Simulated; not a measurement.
# Lu3Al24Fe12, a composed functional: a self-consistent calculation at fixed positions

Program: an electronic-structure code (development build), plane waves with its own PAW datasets. The cell is a slab in vacuum. It was generated, and needn't be a real material.

## Input

Lengths are in Å, energies in eV and positions fractional. Keys for the starting density, mixing and convergence are left out.

```yaml
crystal:
  lattice:
    - [5.173084, 0.0, 0.0]
    - [2.510505, 6.249463, 0.0]
    - [0.0, 0.0, 35.08938011]
  atoms:
    - { symbol: Lu, position: [0.816122, 0.951987, 0.30763022] }
    - { symbol: Lu, position: [0.366311, 0.936644, 0.48654349] }
    - { symbol: Lu, position: [0.930953, 0.893718, 0.6674361] }
    - { symbol: Al, position: [0.397838, 0.769604, 0.26207096] }
    - { symbol: Al, position: [0.936392, 0.730177, 0.44585875] }
    - { symbol: Al, position: [0.513848, 0.666633, 0.62429097] }
    - { symbol: Al, position: [0.180228, 0.22632, 0.26507018] }
    - { symbol: Al, position: [0.734762, 0.158828, 0.44701292] }
    - { symbol: Al, position: [0.285417, 0.126157, 0.62868622] }
    - { symbol: Al, position: [0.208425, 0.197948, 0.34346267] }
    - { symbol: Al, position: [0.765386, 0.148538, 0.52351499] }
    - { symbol: Al, position: [0.30482, 0.102434, 0.7042422] }
    - { symbol: Al, position: [0.439021, 0.744734, 0.34954115] }
    - { symbol: Al, position: [0.988763, 0.700648, 0.52271561] }
    - { symbol: Al, position: [0.539549, 0.675017, 0.70810572] }
    - { symbol: Al, position: [0.65744, 0.30841, 0.36696032] }
    - { symbol: Al, position: [0.216556, 0.266394, 0.54916536] }
    - { symbol: Al, position: [0.754354, 0.223384, 0.73004285] }
    - { symbol: Al, position: [0.993057, 0.626399, 0.36746271] }
    - { symbol: Al, position: [0.540498, 0.589394, 0.5471389] }
    - { symbol: Al, position: [0.09819, 0.538862, 0.73124236] }
    - { symbol: Al, position: [0.961649, 0.664663, 0.24377683] }
    - { symbol: Al, position: [0.535308, 0.620988, 0.42307779] }
    - { symbol: Al, position: [0.071051, 0.57017, 0.60395616] }
    - { symbol: Al, position: [0.612772, 0.342434, 0.24223854] }
    - { symbol: Al, position: [0.157563, 0.303891, 0.42441601] }
    - { symbol: Al, position: [0.737589, 0.250854, 0.60353647] }
    - { symbol: Fe, position: [0.091815, 0.977967, 0.39851845] }
    - { symbol: Fe, position: [0.614556, 0.933082, 0.57692488] }
    - { symbol: Fe, position: [0.196321, 0.878853, 0.75776147] }
    - { symbol: Fe, position: [0.303618, 0.486962, 0.30920319] }
    - { symbol: Fe, position: [0.866608, 0.424022, 0.48457128] }
    - { symbol: Fe, position: [0.400719, 0.403024, 0.66974442] }
    - { symbol: Fe, position: [0.582903, 0.966725, 0.3967134] }
    - { symbol: Fe, position: [0.143196, 0.917349, 0.57331034] }
    - { symbol: Fe, position: [0.683967, 0.86678, 0.75607557] }
    - { symbol: Fe, position: [0.803856, 0.489192, 0.30637647] }
    - { symbol: Fe, position: [0.357501, 0.440163, 0.48728419] }
    - { symbol: Fe, position: [0.911853, 0.378347, 0.6636037] }
kpoints:
  mp_grid: { grid: [4, 3, 1], shift: [0.0, 0.5, 0.0] }
magnetization:
  spin_polarized: false
scf:
  occupations: { method: fermi_dirac }
  lower_state_search: "off"
hamiltonian:
  pseudopotentials: { kind: paw }
  xc: { exchange: slater, correlation: none }
efield:
  axis: 3
  dipole_correction: true
  amplitude: -0.281
basis:
  ecutwfc: 420
```

## Result

- Free energy: -106859.4286 eV per cell, -2739.9853 eV per atom (its zero depends on the PAW datasets)
- Energy extrapolated to zero smearing: -106858.6271 eV per cell
- Valence electrons: 339
- k-points at the start of the run: 7
- Spin: not polarised

Electrons near each atom are the smooth valence density's integral over a sphere (radii in Å: Lu 1.40, Al 1.40, Fe 1.40). The spheres may overlap, only waves up to 11 Å⁻¹ are summed, and the values aren't ionic charges.

| Atom | Electrons |
|---|---|
| Lu 1 | 22.85 |
| Lu 2 | 22.86 |
| Lu 3 | 22.83 |
| Al 4 | 1.99 |
| Al 5 | 2.31 |
| Al 6 | 2.24 |
| Al 7 | 2.04 |
| Al 8 | 2.38 |
| Al 9 | 2.36 |
| Al 10 | 2.25 |
| Al 11 | 2.28 |
| Al 12 | 2.25 |
| Al 13 | 2.35 |
| Al 14 | 2.32 |
| Al 15 | 2.28 |
| Al 16 | 2.14 |
| Al 17 | 2.16 |
| Al 18 | 1.93 |
| Al 19 | 2.22 |
| Al 20 | 2.18 |
| Al 21 | 1.98 |
| Al 22 | 1.89 |
| Al 23 | 2.17 |
| Al 24 | 2.11 |
| Al 25 | 1.82 |
| Al 26 | 2.21 |
| Al 27 | 2.17 |
| Fe 28 | 15.82 |
| Fe 29 | 15.77 |
| Fe 30 | 15.40 |
| Fe 31 | 15.81 |
| Fe 32 | 15.84 |
| Fe 33 | 15.75 |
| Fe 34 | 15.86 |
| Fe 35 | 15.79 |
| Fe 36 | 15.45 |
| Fe 37 | 15.78 |
| Fe 38 | 15.80 |
| Fe 39 | 15.80 |

Long-wave Fourier components of the smooth valence density, as its integral over the cell times exp(-iG·r), in electrons:

| h k l | d, Å | Re | Im |
|---|---|---|---|
| 0 0 1 | 35.089 | -199 | 14.8 |
| 0 0 2 | 17.545 | -24.0 | 5.28 |
| 0 0 3 | 11.697 | 63.2 | -15.6 |
| 0 0 4 | 8.772 | 29.1 | -4.69 |
| 0 0 5 | 7.018 | -67.1 | -1.92 |
| 0 1 0 | 6.250 | 48.3 | 32.8 |
| 0 1 1 | 6.153 | -44.3 | 10.8 |
| 0 1 -1 | 6.153 | -14.9 | -28.7 |
| 0 1 2 | 5.887 | 2.66 | -10.1 |
| 0 1 -2 | 5.887 | 9.09 | -21.7 |
| 0 0 6 | 5.848 | 35.6 | 39.7 |
| 0 1 3 | 5.512 | 6.36 | -24.5 |
| 0 1 -3 | 5.512 | -12.9 | 22.5 |
| 0 1 4 | 5.090 | 6.38 | 1.80 |

This state isn't known to be the ground state.
